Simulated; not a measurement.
# B4Pd4Ir4, a composed functional +U: a self-consistent calculation at fixed positions

Program: an electronic-structure code (development build), plane waves with its own PAW datasets. The cell matches entry 1511191 of the Crystallography Open Database, at 1.007 times its volume per atom.

## Input

Lengths are in Å, energies in eV and positions fractional. Keys for the starting density, mixing and convergence are left out.

```yaml
crystal:
  lattice:
    - [0.0, 4.39519749, 3.31782039]
    - [5.07670115, 0.0, 3.31782039]
    - [5.07670115, 4.39519749, 0.0]
  atoms:
    - { symbol: B, position: [0.732, 0.314, 0.652] }
    - { symbol: B, position: [0.314, 0.732, 0.302] }
    - { symbol: B, position: [0.948, 0.598, 0.936] }
    - { symbol: B, position: [0.598, 0.948, 0.518] }
    - { symbol: Pd, position: [0.13656, 0.53984, 0.1903] }
    - { symbol: Pd, position: [0.53984, 0.13656, 0.1333] }
    - { symbol: Pd, position: [0.1167, 0.0597, 0.71016] }
    - { symbol: Pd, position: [0.0597, 0.1167, 0.11344] }
    - { symbol: Ir, position: [0.3832, 0.6168, 0.64864] }
    - { symbol: Ir, position: [0.6168, 0.3832, 0.35136] }
    - { symbol: Ir, position: [0.89864, 0.60136, 0.6332] }
    - { symbol: Ir, position: [0.60136, 0.89864, 0.8668] }
kpoints:
  mp_grid: { grid: [4, 4, 4], shift: [0.0, 0.0, 0.0] }
magnetization:
  spin_polarized: false
scf:
  occupations: { method: methfessel_paxton, width: 0.056 }
  lower_state_search: "off"
hamiltonian:
  pseudopotentials: { kind: paw }
  xc: { exchange: r2scan, correlation: pbe }
  hubbard:
    projectors: all-electron-ortho-atomic
    sites: [{ species: Pd, l: d, u_eff: 1.23 }]
basis:
  ecutwfc: 500
```

## Result

- Free energy: -76356.4713 eV per cell, -6363.0393 eV per atom (its zero depends on the PAW datasets)
- Energy extrapolated to zero smearing: -76356.4705 eV per cell
- Valence electrons: 152
- k-points at the start of the run: 18
- Spin: not polarised

Electrons near each atom are the smooth valence density's integral over a sphere (radii in Å: B 1.15, Pd 1.40, Ir 1.40). The spheres may overlap, only waves up to 11 Å⁻¹ are summed, and the values aren't ionic charges.

| Atom | Electrons |
|---|---|
| B 1 | 3.25 |
| B 2 | 3.25 |
| B 3 | 3.25 |
| B 4 | 3.25 |
| Pd 5 | 17.51 |
| Pd 6 | 17.51 |
| Pd 7 | 17.51 |
| Pd 8 | 17.51 |
| Ir 9 | 16.38 |
| Ir 10 | 16.38 |
| Ir 11 | 16.38 |
| Ir 12 | 16.38 |

Eigenvalues of the Hubbard occupation matrices (for one spin):

- Pd 5 4d: 0.87 0.92 0.94 0.96 0.97
- Pd 6 4d: 0.87 0.92 0.94 0.96 0.97
- Pd 7 4d: 0.87 0.92 0.94 0.96 0.97
- Pd 8 4d: 0.87 0.92 0.94 0.96 0.97

Long-wave Fourier components of the smooth valence density, as its integral over the cell times exp(-iG·r), in electrons:

| h k l | d, Å | Re | Im |
|---|---|---|---|
| 0 0 1 | 4.696 | 4.93 | 0.49 |
| 0 1 0 | 4.696 | -0.49 | -4.93 |
| 1 0 0 | 4.696 | -0.49 | -4.93 |
| 1 1 1 | 4.696 | 4.93 | -0.49 |
| 1 1 2 | 3.323 | -5.71 | 0.00 |
| 1 -1 0 | 3.323 | -5.71 | 0.00 |
| 0 1 2 | 2.852 | -2.01 | 1.89 |
| 0 2 1 | 2.852 | 1.89 | -2.01 |
| 1 2 2 | 2.852 | -2.01 | -1.89 |
| 1 -1 -1 | 2.852 | 1.89 | -2.01 |
| 1 2 1 | 2.777 | 3.35 | -6.11 |
| 1 0 -1 | 2.777 | 3.35 | -6.11 |
| 0 1 -1 | 2.648 | 39.7 | -16.5 |
| 2 1 1 | 2.648 | 39.7 | -16.5 |

This state isn't known to be the ground state.
